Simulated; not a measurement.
# CuO2Cr, r2SCAN: a self-consistent calculation at fixed positions

Program: an electronic-structure code (development build), plane waves with its own PAW datasets. The cell matches entry 8104066 of the Crystallography Open Database, at 0.999 times its volume per atom.

## Input

Lengths are in Å, energies in eV and positions fractional. Keys for the starting density, mixing and convergence are left out.

```yaml
crystal:
  lattice:
    - [1.4860531, 0.85797651, 5.69751979]
    - [-1.4860531, 0.85797651, 5.69751979]
    - [0.0, -1.71594303, 5.69751979]
  atoms:
    - { symbol: Cu, position: [0.0, 0.0, 0.0] }
    - { symbol: O, position: [0.10792, 0.10792, 0.10792] }
    - { symbol: O, position: [0.89208, 0.89208, 0.89208] }
    - { symbol: Cr, position: [0.5, 0.5, 0.5] }
kpoints:
  mp_grid: { grid: [7, 7, 7], shift: [0.0, 0.0, 0.0] }
magnetization:
  spin_polarized: false
scf:
  occupations: { method: fermi_dirac }
  lower_state_search: "off"
hamiltonian:
  pseudopotentials: { kind: paw }
  xc: r2scan
basis:
  ecutwfc: 500
```

## Result

- Free energy: -11150.6807 eV per cell, -2787.6702 eV per atom (its zero depends on the PAW datasets)
- Energy extrapolated to zero smearing: -11150.5953 eV per cell
- Valence electrons: 45
- k-points at the start of the run: 44
- Spin: not polarised

Electrons near each atom are the smooth valence density's integral over a sphere (radii in Å: Cu 1.40, O 0.95, Cr 1.40). The spheres may overlap, only waves up to 11 Å⁻¹ are summed, and the values aren't ionic charges.

| Atom | Electrons |
|---|---|
| Cu 1 | 18.94 |
| O 2 | 5.79 |
| O 3 | 5.79 |
| Cr 4 | 14.09 |

Long-wave Fourier components of the smooth valence density, as its integral over the cell times exp(-iG·r), in electrons:

| h k l | d, Å | Re | Im |
|---|---|---|---|
| 1 1 1 | 5.697 | 0.28 | 0.00 |
| 2 2 2 | 2.849 | 18.0 | 0.00 |
| 0 0 1 | 2.545 | 11.2 | 0.00 |
| 0 1 0 | 2.545 | 11.2 | 0.00 |
| 1 0 0 | 2.545 | 11.2 | 0.00 |
| 1 1 0 | 2.465 | 22.8 | 0.00 |
| 0 1 1 | 2.465 | 22.8 | 0.00 |
| 1 0 1 | 2.465 | 22.8 | 0.00 |
| 1 2 1 | 2.205 | 13.4 | 0.00 |
| 2 1 1 | 2.205 | 13.4 | 0.00 |
| 1 1 2 | 2.205 | 13.4 | 0.00 |
| 2 2 1 | 2.056 | -1.20 | 0.00 |
| 2 1 2 | 2.056 | -1.20 | 0.00 |
| 1 2 2 | 2.056 | -1.20 | 0.00 |

This state isn't known to be the ground state.
